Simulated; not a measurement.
# H4O4Pb4Br4, a composed functional: a self-consistent calculation at fixed positions

Program: an electronic-structure code (development build), plane waves with its own PAW datasets. The cell is disordered. It was generated, and needn't be a real material.

## Input

Lengths are in Å, energies in eV and positions fractional. Keys for the starting density, mixing and convergence are left out.

```yaml
crystal:
  lattice:
    - [7.929549, 2.376187, 0.99218]
    - [0.326676, 5.827704, -0.446622]
    - [1.515476, 1.567175, 6.923541]
  atoms:
    - { symbol: H, position: [0.600498, 0.675513, 0.674574] }
    - { symbol: H, position: [0.462429, 0.290889, 0.209268] }
    - { symbol: H, position: [0.709144, 0.880704, 0.645215] }
    - { symbol: H, position: [0.729265, 0.156956, 0.571903] }
    - { symbol: O, position: [0.200526, 0.550318, 0.347594] }
    - { symbol: O, position: [0.950044, 0.901757, 0.463394] }
    - { symbol: O, position: [0.562365, 0.688198, 0.951522] }
    - { symbol: O, position: [0.262681, 0.359107, 0.074244] }
    - { symbol: Pb, position: [0.244163, 0.056208, 0.41205] }
    - { symbol: Pb, position: [0.692335, 0.928352, 0.301388] }
    - { symbol: Pb, position: [0.857326, 0.402089, 0.067489] }
    - { symbol: Pb, position: [0.484897, 0.489124, 0.48102] }
    - { symbol: Br, position: [0.841257, 0.998137, 0.831775] }
    - { symbol: Br, position: [0.395702, 0.050009, 0.767997] }
    - { symbol: Br, position: [0.114317, 0.865921, 0.084282] }
    - { symbol: Br, position: [0.903922, 0.488243, 0.61012] }
kpoints:
  mp_grid: { grid: [3, 3, 3], shift: [0.0, 0.0, 0.5] }
magnetization:
  spin_polarized: false
scf:
  occupations: { method: fermi_dirac }
  lower_state_search: "off"
hamiltonian:
  pseudopotentials: { kind: paw }
  xc: { exchange: r2scan, correlation: pbesol }
basis:
  ecutwfc: 500
```

## Result

- Free energy: -61259.3982 eV per cell, -3828.7124 eV per atom (its zero depends on the PAW datasets)
- Energy extrapolated to zero smearing: -61259.2327 eV per cell
- Valence electrons: 112
- k-points at the start of the run: 14
- Spin: not polarised

Electrons near each atom are the smooth valence density's integral over a sphere (radii in Å: H 0.66, O 0.95, Pb 1.40, Br 1.40). The spheres may overlap, only waves up to 11 Å⁻¹ are summed, and the values aren't ionic charges.

| Atom | Electrons |
|---|---|
| H 1 | 0.45 |
| H 2 | 0.47 |
| H 3 | 0.41 |
| H 4 | 0.46 |
| O 5 | 5.29 |
| O 6 | 5.35 |
| O 7 | 5.32 |
| O 8 | 5.26 |
| Pb 9 | 11.71 |
| Pb 10 | 11.85 |
| Pb 11 | 11.73 |
| Pb 12 | 11.83 |
| Br 13 | 6.02 |
| Br 14 | 5.94 |
| Br 15 | 5.93 |
| Br 16 | 5.97 |

Long-wave Fourier components of the smooth valence density, as its integral over the cell times exp(-iG·r), in electrons:

| h k l | d, Å | Re | Im |
|---|---|---|---|
| 1 0 0 | 7.390 | -1.03 | 3.28 |
| 0 0 1 | 6.729 | -10.4 | -18.0 |
| 1 0 1 | 6.146 | 2.91 | 5.95 |
| 0 1 0 | 5.527 | 3.04 | 1.37 |
| 1 1 0 | 5.226 | -2.90 | -2.56 |
| 1 1 1 | 4.831 | 3.12 | -8.17 |
| 0 1 1 | 4.348 | -5.78 | -3.43 |
| 1 0 -1 | 4.290 | 11.7 | 10.2 |
| 0 1 -1 | 4.198 | -6.59 | -2.43 |
| 1 -1 0 | 3.908 | 11.5 | 1.88 |
| 2 0 1 | 3.849 | -16.6 | 17.3 |
| 2 1 1 | 3.796 | 14.7 | 0.98 |
| 2 0 0 | 3.695 | -9.00 | 7.28 |
| 1 1 -1 | 3.663 | -11.5 | -10.6 |

This state isn't known to be the ground state.
